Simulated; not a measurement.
# Li3HoGe2Zr, LDA: a self-consistent calculation at fixed positions

Program: an electronic-structure code (development build), plane waves with its own PAW datasets. The cell is a crystal's, with a point defect. It was generated, and needn't be a real material.

## Input

Lengths are in Å, energies in eV and positions fractional. Keys for the starting density, mixing and convergence are left out.

```yaml
crystal:
  lattice:
    - [4.793682, 0.00603, -0.0668]
    - [-2.391619, 4.200098, -0.026555]
    - [-2.480853, 1.309151, 6.184949]
  atoms:
    - { symbol: Li, position: [0.776613, 0.221747, 0.354156] }
    - { symbol: Ho, position: [0.203115, 0.77305, 0.646317] }
    - { symbol: Li, position: [0.924768, 0.076925, 0.772596] }
    - { symbol: Li, position: [0.070663, 0.923657, 0.217812] }
    - { symbol: Ge, position: [0.644451, 0.351472, 0.914863] }
    - { symbol: Ge, position: [0.359383, 0.636824, 0.097185] }
    - { symbol: Zr, position: [0.506799, 0.516059, 0.497256] }
kpoints:
  mp_grid: { grid: [5, 5, 3], shift: [0.0, 0.0, 0.0] }
magnetization:
  spin_polarized: false
scf:
  occupations: { method: fermi_dirac }
  lower_state_search: "off"
hamiltonian:
  pseudopotentials: { kind: paw }
  xc: lda
basis:
  ecutwfc: 420
```

## Result

- Free energy: -24211.4318 eV per cell, -3458.7760 eV per atom (its zero depends on the PAW datasets)
- Energy extrapolated to zero smearing: -24211.0982 eV per cell
- Valence electrons: 70
- k-points at the start of the run: 38
- Spin: not polarised

Electrons near each atom are the smooth valence density's integral over a sphere (radii in Å: Li 1.40, Ho 1.40, Ge 1.40, Zr 1.40). The spheres may overlap, only waves up to 11 Å⁻¹ are summed, and the values aren't ionic charges.

| Atom | Electrons |
|---|---|
| Li 1 | 2.88 |
| Ho 2 | 19.25 |
| Li 3 | 2.79 |
| Li 4 | 2.71 |
| Ge 5 | 12.91 |
| Ge 6 | 13.01 |
| Zr 7 | 10.36 |

Long-wave Fourier components of the smooth valence density, as its integral over the cell times exp(-iG·r), in electrons:

| h k l | d, Å | Re | Im |
|---|---|---|---|
| 0 0 1 | 6.168 | -0.76 | 11.7 |
| 0 1 0 | 4.123 | -15.5 | 14.1 |
| 1 -1 -1 | 4.067 | -16.0 | 13.4 |
| 1 0 0 | 4.032 | -13.0 | -12.6 |
| 1 0 -1 | 3.855 | -8.81 | 3.86 |
| 0 1 1 | 3.785 | -7.72 | -7.09 |
| 1 -1 0 | 3.780 | -11.0 | -5.15 |
| 0 1 -1 | 3.155 | -2.71 | -10.7 |
| 1 -1 -2 | 3.108 | -4.18 | -9.28 |
| 0 0 2 | 3.084 | 6.32 | -12.1 |
| 1 0 1 | 3.038 | -4.33 | 10.4 |
| 1 0 -2 | 2.821 | 13.1 | 7.27 |
| 1 -1 1 | 2.751 | 11.4 | -6.00 |
| 0 1 2 | 2.739 | 13.9 | -4.47 |

This state isn't known to be the ground state.
